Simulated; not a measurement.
# Ga2Zn2P4, r2SCAN: a self-consistent calculation at fixed positions

Program: an electronic-structure code (development build), plane waves with its own PAW datasets. The cell is a known structure type with other elements put in, at an estimated volume. It was generated, and needn't be a real material.

## Input

Lengths are in Å, energies in eV and positions fractional. Keys for the starting density, mixing and convergence are left out.

```yaml
crystal:
  lattice:
    - [0.0, 5.418688, 0.0]
    - [5.418688, 0.0, 0.0]
    - [2.709344, 2.709344, -5.339294]
  atoms:
    - { symbol: Ga, position: [0.5, 0.5, 0.0] }
    - { symbol: Ga, position: [0.25, 0.75, 0.5] }
    - { symbol: Zn, position: [0.0, 0.0, 0.0] }
    - { symbol: Zn, position: [0.75, 0.25, 0.5] }
    - { symbol: P, position: [0.375, 0.389, 0.75] }
    - { symbol: P, position: [0.611, 0.125, 0.25] }
    - { symbol: P, position: [0.875, 0.861, 0.75] }
    - { symbol: P, position: [0.139, 0.625, 0.25] }
kpoints:
  mp_grid: { grid: [4, 4, 4], shift: [0.0, 0.0, 0.5] }
magnetization:
  spin_polarized: false
scf:
  occupations: { method: fermi_dirac }
  lower_state_search: "off"
hamiltonian:
  pseudopotentials: { kind: paw }
  xc: r2scan
basis:
  ecutwfc: 500
```

## Result

- Free energy: -17270.3038 eV per cell, -2158.7880 eV per atom (its zero depends on the PAW datasets)
- Energy extrapolated to zero smearing: -17270.2245 eV per cell
- Valence electrons: 70
- k-points at the start of the run: 11
- Spin: not polarised

Electrons near each atom are the smooth valence density's integral over a sphere (radii in Å: Ga 1.40, Zn 1.40, P 1.39). The spheres may overlap, only waves up to 11 Å⁻¹ are summed, and the values aren't ionic charges.

| Atom | Electrons |
|---|---|
| Ga 1 | 12.52 |
| Ga 2 | 12.52 |
| Zn 3 | 11.51 |
| Zn 4 | 11.51 |
| P 5 | 4.65 |
| P 6 | 4.65 |
| P 7 | 4.65 |
| P 8 | 4.65 |

Long-wave Fourier components of the smooth valence density, as its integral over the cell times exp(-iG·r), in electrons:

| h k l | d, Å | Re | Im |
|---|---|---|---|
| 0 1 0 | 4.832 | -1.20 | 1.20 |
| 0 1 1 | 4.832 | -1.20 | -1.20 |
| 1 0 0 | 4.832 | -1.20 | -1.20 |
| 1 0 1 | 4.832 | -1.20 | 1.20 |
| 1 1 0 | 3.113 | 35.7 | 7.72 |
| 1 1 2 | 3.113 | 35.7 | -7.72 |
| 1 -1 1 | 3.113 | 35.7 | 7.72 |
| 1 -1 -1 | 3.113 | 35.7 | -7.72 |
| 0 1 2 | 2.975 | -0.42 | 0.42 |
| 0 1 -1 | 2.975 | -0.42 | -0.42 |
| 1 0 2 | 2.975 | -0.42 | -0.42 |
| 1 0 -1 | 2.975 | -0.42 | 0.42 |
| 0 2 1 | 2.709 | 27.6 | 0.00 |
| 2 0 1 | 2.709 | 27.6 | 0.00 |

This state isn't known to be the ground state.
